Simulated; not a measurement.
# Cu2La, PBE: a self-consistent calculation at fixed positions

Program: an electronic-structure code (development build), plane waves with its own PAW datasets. The cell is disordered. It was generated, and needn't be a real material.

## Input

Lengths are in Å, energies in eV and positions fractional. Keys for the starting density, mixing and convergence are left out.

```yaml
crystal:
  lattice:
    - [4.058267, 0.056243, 0.664242]
    - [0.857474, 4.602991, 0.750377]
    - [0.30042, 0.539443, 3.489557]
  atoms:
    - { symbol: Cu, position: [0.914419, 0.914386, 0.748576] }
    - { symbol: Cu, position: [0.76445, 0.592914, 0.435635] }
    - { symbol: La, position: [0.4051, 0.256135, 0.19126] }
kpoints:
  mp_grid: { grid: [5, 4, 6], shift: [0.0, 0.5, 0.0] }
magnetization:
  spin_polarized: false
scf:
  occupations: { method: fermi_dirac }
  lower_state_search: "off"
hamiltonian:
  pseudopotentials: { kind: paw }
  xc: pbe
basis:
  ecutwfc: 420
```

## Result

- Free energy: -19500.1358 eV per cell, -6500.0453 eV per atom (its zero depends on the PAW datasets)
- Energy extrapolated to zero smearing: -19500.1025 eV per cell
- Valence electrons: 49
- k-points at the start of the run: 60
- Spin: not polarised

Electrons near each atom are the smooth valence density's integral over a sphere (radii in Å: Cu 1.40, La 1.40). The spheres may overlap, only waves up to 11 Å⁻¹ are summed, and the values aren't ionic charges.

| Atom | Electrons |
|---|---|
| Cu 1 | 18.52 |
| Cu 2 | 18.58 |
| La 3 | 8.28 |

Long-wave Fourier components of the smooth valence density, as its integral over the cell times exp(-iG·r), in electrons:

| h k l | d, Å | Re | Im |
|---|---|---|---|
| 0 1 0 | 4.442 | 0.16 | 11.1 |
| 1 0 0 | 3.942 | 10.5 | 21.1 |
| 0 0 1 | 3.298 | -12.4 | 4.86 |
| 1 1 0 | 3.199 | -4.48 | 5.19 |
| 0 1 1 | 3.096 | 2.90 | 8.66 |
| 1 1 1 | 2.861 | -6.60 | 23.3 |
| 1 0 1 | 2.805 | -5.93 | 0.63 |
| 1 -1 0 | 2.749 | 22.5 | -15.0 |
| 0 1 -1 | 2.351 | 15.6 | -22.5 |
| 1 0 -1 | 2.322 | 0.92 | -24.2 |
| 0 2 0 | 2.221 | 8.61 | -0.31 |
| 1 -1 -1 | 2.156 | 0.67 | 0.46 |
| 0 2 1 | 2.142 | -19.7 | 15.6 |
| 1 2 1 | 2.139 | -19.4 | -9.59 |

This state isn't known to be the ground state.
